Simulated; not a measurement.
# Nd4Au2P3SiO2, a composed functional +U: a self-consistent calculation at fixed positions

Program: an electronic-structure code (development build), plane waves with its own PAW datasets. The cell is a crystal's, with a point defect. It was generated, and needn't be a real material.

## Input

Lengths are in Å, energies in eV and positions fractional. Keys for the starting density, mixing and convergence are left out.

```yaml
crystal:
  lattice:
    - [-0.021587, 4.248823, 0.01772]
    - [7.515337, -2.16293, -0.020632]
    - [-0.995221, 2.098112, -7.477243]
  atoms:
    - { symbol: Nd, position: [0.152161, 0.941704, 0.637512] }
    - { symbol: Nd, position: [0.834156, 0.056122, 0.279365] }
    - { symbol: Nd, position: [0.109196, 0.610923, 0.257781] }
    - { symbol: Nd, position: [0.793576, 0.397106, 0.698342] }
    - { symbol: Au, position: [0.435483, 0.705466, 0.882788] }
    - { symbol: Au, position: [0.56877, 0.296374, 0.108237] }
    - { symbol: P, position: [0.143879, 0.273778, 0.994962] }
    - { symbol: P, position: [0.825455, 0.728246, 0.033178] }
    - { symbol: Si, position: [0.575367, 0.657761, 0.541943] }
    - { symbol: P, position: [0.448699, 0.338316, 0.46691] }
    - { symbol: O, position: [0.309796, 0.935122, 0.368122] }
    - { symbol: O, position: [0.751113, 0.060064, 0.630403] }
kpoints:
  mp_grid: { grid: [5, 3, 3], shift: [0.0, 0.0, 0.0] }
magnetization:
  spin_polarized: false
scf:
  occupations: { method: fermi_dirac }
hamiltonian:
  pseudopotentials: { kind: paw }
  xc: { exchange: { slater: 0.14, b88: 0.86 }, correlation: pbe }
  hubbard:
    projectors: all-electron-ortho-atomic
    sites: [{ species: Nd, l: f, u_eff: 7.04 }]
basis:
  ecutwfc: 420
```

## Result

- Free energy: -59548.3156 eV per cell, -4962.3596 eV per atom (its zero depends on the PAW datasets)
- Energy extrapolated to zero smearing: -59548.1151 eV per cell
- Valence electrons: 125
- k-points at the start of the run: 23
- Spin: not polarised

Electrons near each atom are the smooth valence density's integral over a sphere (radii in Å: Nd 1.40, Au 1.40, P 1.39, Si 1.40, O 0.95). The spheres may overlap, only waves up to 11 Å⁻¹ are summed, and the values aren't ionic charges.

| Atom | Electrons |
|---|---|
| Nd 1 | 11.76 |
| Nd 2 | 11.62 |
| Nd 3 | 11.62 |
| Nd 4 | 11.61 |
| Au 5 | 18.08 |
| Au 6 | 18.17 |
| P 7 | 4.95 |
| P 8 | 4.80 |
| Si 9 | 3.43 |
| P 10 | 4.68 |
| O 11 | 5.77 |
| O 12 | 5.63 |

Eigenvalues of the Hubbard occupation matrices (for one spin):

- Nd 1 4f: 0.01 0.01 0.01 0.02 0.03 0.49 1.00
- Nd 2 4f: 0.00 0.00 0.01 0.01 0.01 0.62 0.99
- Nd 3 4f: 0.00 0.00 0.00 0.01 0.01 0.66 0.98
- Nd 4 4f: 0.00 0.00 0.01 0.01 0.01 0.64 0.99

Long-wave Fourier components of the smooth valence density, as its integral over the cell times exp(-iG·r), in electrons:

| h k l | d, Å | Re | Im |
|---|---|---|---|
| 0 0 1 | 7.487 | 5.25 | -3.35 |
| 0 1 0 | 7.442 | -0.77 | -0.01 |
| 0 1 -1 | 5.655 | -5.81 | 2.24 |
| 0 1 1 | 4.968 | -27.0 | -1.94 |
| 1 -1 1 | 3.980 | -3.49 | 8.89 |
| 1 0 0 | 3.974 | -10.6 | 4.41 |
| 1 -1 0 | 3.925 | -13.0 | -4.38 |
| 1 0 1 | 3.888 | -16.5 | -3.17 |
| 0 0 2 | 3.744 | -11.4 | -10.0 |
| 0 2 0 | 3.721 | -6.72 | 1.15 |
| 0 1 -2 | 3.532 | 24.4 | -0.28 |
| 0 2 -1 | 3.518 | -21.2 | -4.09 |
| 1 0 -1 | 3.225 | -14.5 | 4.49 |
| 1 -2 1 | 3.224 | 34.6 | 4.24 |

This state isn't known to be the ground state.
